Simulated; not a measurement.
# F3RuCa, r2SCAN: a self-consistent calculation at fixed positions

Program: an electronic-structure code (development build), plane waves with its own PAW datasets. The cell is a known structure type with other elements put in, at an estimated volume. It was generated, and needn't be a real material.

## Input

Lengths are in Å, energies in eV and positions fractional. Keys for the starting density, mixing and convergence are left out.

```yaml
crystal:
  lattice:
    - [3.909403, 0.0, 0.0]
    - [0.0, 3.909403, 0.0]
    - [0.0, 0.0, 3.909403]
  atoms:
    - { symbol: F, position: [0.0, 0.5, 0.5] }
    - { symbol: F, position: [0.5, 0.0, 0.5] }
    - { symbol: F, position: [0.5, 0.5, 0.0] }
    - { symbol: Ru, position: [0.0, 0.0, 0.0] }
    - { symbol: Ca, position: [0.5, 0.5, 0.5] }
kpoints:
  mp_grid: { grid: [5, 5, 5], shift: [0.5, 0.5, 0.5] }
magnetization:
  spin_polarized: false
scf:
  occupations: { method: fermi_dirac }
  lower_state_search: "off"
hamiltonian:
  pseudopotentials: { kind: paw }
  xc: r2scan
basis:
  ecutwfc: 500
```

## Result

- Free energy: -10139.2745 eV per cell, -2027.8549 eV per atom (its zero depends on the PAW datasets)
- Energy extrapolated to zero smearing: -10139.0914 eV per cell
- Valence electrons: 47
- k-points at the start of the run: 10
- Spin: not polarised

Electrons near each atom are the smooth valence density's integral over a sphere (radii in Å: F 0.96, Ru 1.40, Ca 1.40). The spheres may overlap, only waves up to 11 Å⁻¹ are summed, and the values aren't ionic charges.

| Atom | Electrons |
|---|---|
| F 1 | 6.83 |
| F 2 | 6.83 |
| F 3 | 6.83 |
| Ru 4 | 14.49 |
| Ca 5 | 10.06 |

Long-wave Fourier components of the smooth valence density, as its integral over the cell times exp(-iG·r), in electrons:

| h k l | d, Å | Re | Im |
|---|---|---|---|
| 0 0 1 | 3.909 | -1.41 | 0.00 |
| 0 1 0 | 3.909 | -1.41 | 0.00 |
| 1 0 0 | 3.909 | -1.41 | 0.00 |
| 0 1 1 | 2.764 | 9.09 | 0.00 |
| 0 1 -1 | 2.764 | 9.09 | 0.00 |
| 1 0 1 | 2.764 | 9.09 | 0.00 |
| 1 0 -1 | 2.764 | 9.09 | 0.00 |
| 1 1 0 | 2.764 | 9.09 | 0.00 |
| 1 -1 0 | 2.764 | 9.09 | 0.00 |
| 1 1 1 | 2.257 | 16.4 | 0.00 |
| 1 1 -1 | 2.257 | 16.4 | 0.00 |
| 1 -1 1 | 2.257 | 16.4 | 0.00 |
| 1 -1 -1 | 2.257 | 16.4 | 0.00 |
| 0 0 2 | 1.955 | 21.1 | 0.00 |

This state isn't known to be the ground state.
